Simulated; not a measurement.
# MnSbO6, PBE: a self-consistent calculation at fixed positions

Program: an electronic-structure code (development build), plane waves with its own PAW datasets. The cell is a crystal's, with a point defect. It was generated, and needn't be a real material.

## Input

Lengths are in Å, energies in eV and positions fractional. Keys for the starting density, mixing and convergence are left out.

```yaml
crystal:
  lattice:
    - [5.16249, 0.01285, -0.002803]
    - [-2.570111, 4.705056, 0.026564]
    - [-0.002511, 0.02602, 4.584734]
  atoms:
    - { symbol: Mn, position: [0.003601, 0.985518, 0.024422] }
    - { symbol: Sb, position: [0.317126, 0.665938, 0.498755] }
    - { symbol: O, position: [0.382472, 0.016914, 0.265547] }
    - { symbol: O, position: [0.011826, 0.371525, 0.27475] }
    - { symbol: O, position: [0.667805, 0.607322, 0.219803] }
    - { symbol: O, position: [0.013805, 0.65896, 0.724611] }
    - { symbol: O, position: [0.63179, 0.97826, 0.693741] }
    - { symbol: O, position: [0.384816, 0.382791, 0.745611] }
kpoints:
  mp_grid: { grid: [4, 4, 4], shift: [0.5, 0.5, 0.5] }
magnetization:
  spin_polarized: false
scf:
  occupations: { method: fermi_dirac, width: 0.0613 }
  lower_state_search: "off"
hamiltonian:
  pseudopotentials: { kind: paw }
  xc: pbe
basis:
  ecutwfc: 420
```

## Result

- Free energy: -13771.7728 eV per cell, -1721.4716 eV per atom (its zero depends on the PAW datasets)
- Energy extrapolated to zero smearing: -13771.7015 eV per cell
- Valence electrons: 66
- k-points at the start of the run: 32
- Spin: not polarised

Electrons near each atom are the smooth valence density's integral over a sphere (radii in Å: Mn 1.40, Sb 1.40, O 0.95). The spheres may overlap, only waves up to 11 Å⁻¹ are summed, and the values aren't ionic charges.

| Atom | Electrons |
|---|---|
| Mn 1 | 13.72 |
| Sb 2 | 13.98 |
| O 3 | 5.42 |
| O 4 | 5.48 |
| O 5 | 5.28 |
| O 6 | 5.55 |
| O 7 | 5.48 |
| O 8 | 5.38 |

Long-wave Fourier components of the smooth valence density, as its integral over the cell times exp(-iG·r), in electrons:

| h k l | d, Å | Re | Im |
|---|---|---|---|
| 0 1 0 | 4.711 | 2.46 | 11.4 |
| 0 0 1 | 4.585 | -2.31 | -2.06 |
| 1 0 0 | 4.537 | 4.14 | -9.86 |
| 1 -1 0 | 4.518 | 2.57 | 5.89 |
| 0 1 1 | 3.304 | 11.3 | -7.81 |
| 0 1 -1 | 3.268 | 15.5 | -5.57 |
| 1 0 1 | 3.232 | 14.4 | 5.82 |
| 1 -1 -1 | 3.228 | 20.0 | -9.46 |
| 1 0 -1 | 3.218 | 13.2 | 10.6 |
| 1 -1 1 | 3.208 | 16.8 | -10.4 |
| 1 1 0 | 2.689 | 5.93 | 2.67 |
| 1 -2 0 | 2.678 | 4.51 | 0.44 |
| 2 -1 0 | 2.581 | 7.47 | 1.91 |
| 0 2 0 | 2.356 | 11.3 | -3.82 |

This state isn't known to be the ground state.
